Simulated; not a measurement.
# SbAg3, a composed functional: a self-consistent calculation at fixed positions

Program: an electronic-structure code (development build), plane waves with its own PAW datasets. The cell matches entry 1510040 of the Crystallography Open Database, at 1.001 times its volume per atom.

## Input

Lengths are in Å, energies in eV and positions fractional. Keys for the starting density, mixing and convergence are left out.

```yaml
crystal:
  lattice:
    - [4.814284, 0.0, 0.0]
    - [0.0, 2.979795, 0.0]
    - [0.0, 0.0, 5.216392]
  atoms:
    - { symbol: Sb, position: [0.0, 0.0, 0.0] }
    - { symbol: Ag, position: [0.5, 0.5, 0.17] }
    - { symbol: Ag, position: [0.0, 0.5, 0.5] }
    - { symbol: Ag, position: [0.5, 0.0, 0.65] }
kpoints:
  mp_grid: { grid: [2, 4, 2], shift: [0, 0, 0] }
magnetization:
  spin_polarized: false
scf:
  occupations: { method: fermi_dirac }
hamiltonian:
  pseudopotentials: { kind: paw }
  xc: { preset: r2scan0, exx: 0.288 }
basis:
  ecutwfc: 500
```

## Result

The hybrid ran on the mesh above. Its free energy and density were then corrected to a 4×6×4 mesh, by adding the change that an r2SCAN run showed between the two meshes.

- Free energy: -29308.4455 eV per cell, -7327.1114 eV per atom (its zero depends on the PAW datasets)
- Valence electrons: 72
- k-points at the start of the run: 12
- Spin: not polarised

Electrons near each atom are the smooth valence density's integral over a sphere (radii in Å: Sb 1.40, Ag 1.40). The spheres may overlap, only waves up to 11 Å⁻¹ are summed, and the values aren't ionic charges.

| Atom | Electrons |
|---|---|
| Sb 1 | 13.14 |
| Ag 2 | 18.12 |
| Ag 3 | 18.11 |
| Ag 4 | 18.10 |

Long-wave Fourier components of the smooth valence density, as its integral over the cell times exp(-iG·r), in electrons:

| h k l | d, Å | Re | Im |
|---|---|---|---|
| 0 0 1 | 5.216 | -5.94 | -1.11 |
| 1 0 0 | 4.814 | -4.20 | 0.00 |
| 1 0 1 | 3.538 | -2.51 | 0.96 |
| 1 0 -1 | 3.538 | -2.51 | -0.96 |
| 0 1 0 | 2.980 | -3.79 | 0.00 |
| 0 0 2 | 2.608 | 9.56 | -20.3 |
| 0 1 1 | 2.587 | 6.96 | 18.9 |
| 0 1 -1 | 2.587 | 6.96 | -18.9 |
| 1 1 0 | 2.534 | -3.44 | 0.00 |
| 1 -1 0 | 2.534 | -3.44 | 0.00 |
| 2 0 0 | 2.407 | 38.5 | 0.00 |
| 1 0 2 | 2.293 | 25.2 | 17.8 |
| 1 0 -2 | 2.293 | 25.2 | -17.8 |
| 1 1 1 | 2.279 | 27.2 | -16.6 |

This state isn't known to be the ground state.
